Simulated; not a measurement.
# BaNiY2O5, PBE +U: a self-consistent calculation at fixed positions

Program: an electronic-structure code (development build), plane waves with its own PAW datasets. The cell matches entry 2002505 of the Crystallography Open Database, at 0.985 times its volume per atom.

## Input

Lengths are in Å, energies in eV and positions fractional. Keys for the starting density, mixing and convergence are left out.

```yaml
crystal:
  lattice:
    - [0.0, 5.734454, 0.0]
    - [3.742176, 0.0, 0.0]
    - [1.871088, 2.867227, -5.630029]
  atoms:
    - { symbol: Ba, position: [0.0, 0.0, 0.0] }
    - { symbol: Ni, position: [0.5, 0.5, 0.0], spin: 2.0 }
    - { symbol: "Y", position: [0.7025, 0.2025, 0.595] }
    - { symbol: "Y", position: [0.2975, 0.7975, 0.405] }
    - { symbol: O, position: [0.111, 0.3512, 0.2976] }
    - { symbol: O, position: [0.5914, 0.3512, 0.2976] }
    - { symbol: O, position: [0.889, 0.6488, 0.7024] }
    - { symbol: O, position: [0.4086, 0.6488, 0.7024] }
    - { symbol: O, position: [0.5, 0.0, 0.0] }
kpoints:
  mp_grid: { grid: [4, 5, 3], shift: [0.0, 0.0, 0.0] }
magnetization:
  spin_polarized: true
scf:
  occupations: { method: tetrahedron }
hamiltonian:
  pseudopotentials: { kind: paw }
  xc: pbe
  hubbard:
    sites: [{ species: Ni, l: d, u_eff: 4.35 }]
    projectors: all-electron-ortho-atomic
basis:
  ecutwfc: 420
```

## Result

- Free energy: -22334.5940 eV per cell, -2481.6216 eV per atom (its zero depends on the PAW datasets)
- Valence electrons: 80
- k-points at the start of the run: 31
- Spin: collinear
- Total spin moment of the cell: about 2.0 μB

Electrons near each atom are the smooth valence density's integral over a sphere (radii in Å: Ba 1.40, Ni 1.38, Y 1.40, O 0.95). The spheres may overlap, only waves up to 11 Å⁻¹ are summed, and the values aren't ionic charges. The spin moments are the program's own, from other spheres that don't overlap.

| Atom | Electrons | Spin moment, μB |
|---|---|---|
| Ba 1 | 7.37 | 0.00 |
| Ni 2 | 18.07 | 1.59 |
| Y 3 | 9.09 | 0.01 |
| Y 4 | 9.09 | 0.01 |
| O 5 | 5.69 | 0.06 |
| O 6 | 5.69 | 0.06 |
| O 7 | 5.69 | 0.06 |
| O 8 | 5.69 | 0.06 |
| O 9 | 5.83 | 0.06 |

Eigenvalues of the Hubbard occupation matrices (spin up; spin down):

- Ni 2 3d: 0.99 0.99 0.99 1.00 1.00; 0.16 0.21 0.98 0.99 0.99

Long-wave Fourier components of the smooth valence density, as its integral over the cell times exp(-iG·r), in electrons:

| h k l | d, Å | Re | Im |
|---|---|---|---|
| 0 0 1 | 5.630 | 8.30 | 0.00 |
| 1 0 0 | 5.110 | -20.6 | 0.00 |
| 1 0 1 | 5.110 | -20.6 | 0.00 |
| 0 1 0 | 3.551 | -13.1 | 0.00 |
| 0 1 1 | 3.551 | -13.1 | 0.00 |
| 1 0 2 | 3.140 | -4.88 | 0.00 |
| 1 0 -1 | 3.140 | -4.88 | 0.00 |
| 1 1 1 | 3.134 | 2.66 | 0.00 |
| 1 -1 0 | 3.134 | 2.66 | 0.00 |
| 2 0 1 | 2.867 | 13.1 | 0.00 |
| 0 0 2 | 2.815 | 9.67 | 0.00 |
| 1 1 0 | 2.738 | 19.1 | 0.00 |
| 1 1 2 | 2.738 | 19.1 | 0.00 |
| 1 -1 1 | 2.738 | 19.1 | 0.00 |

This state isn't known to be the ground state.
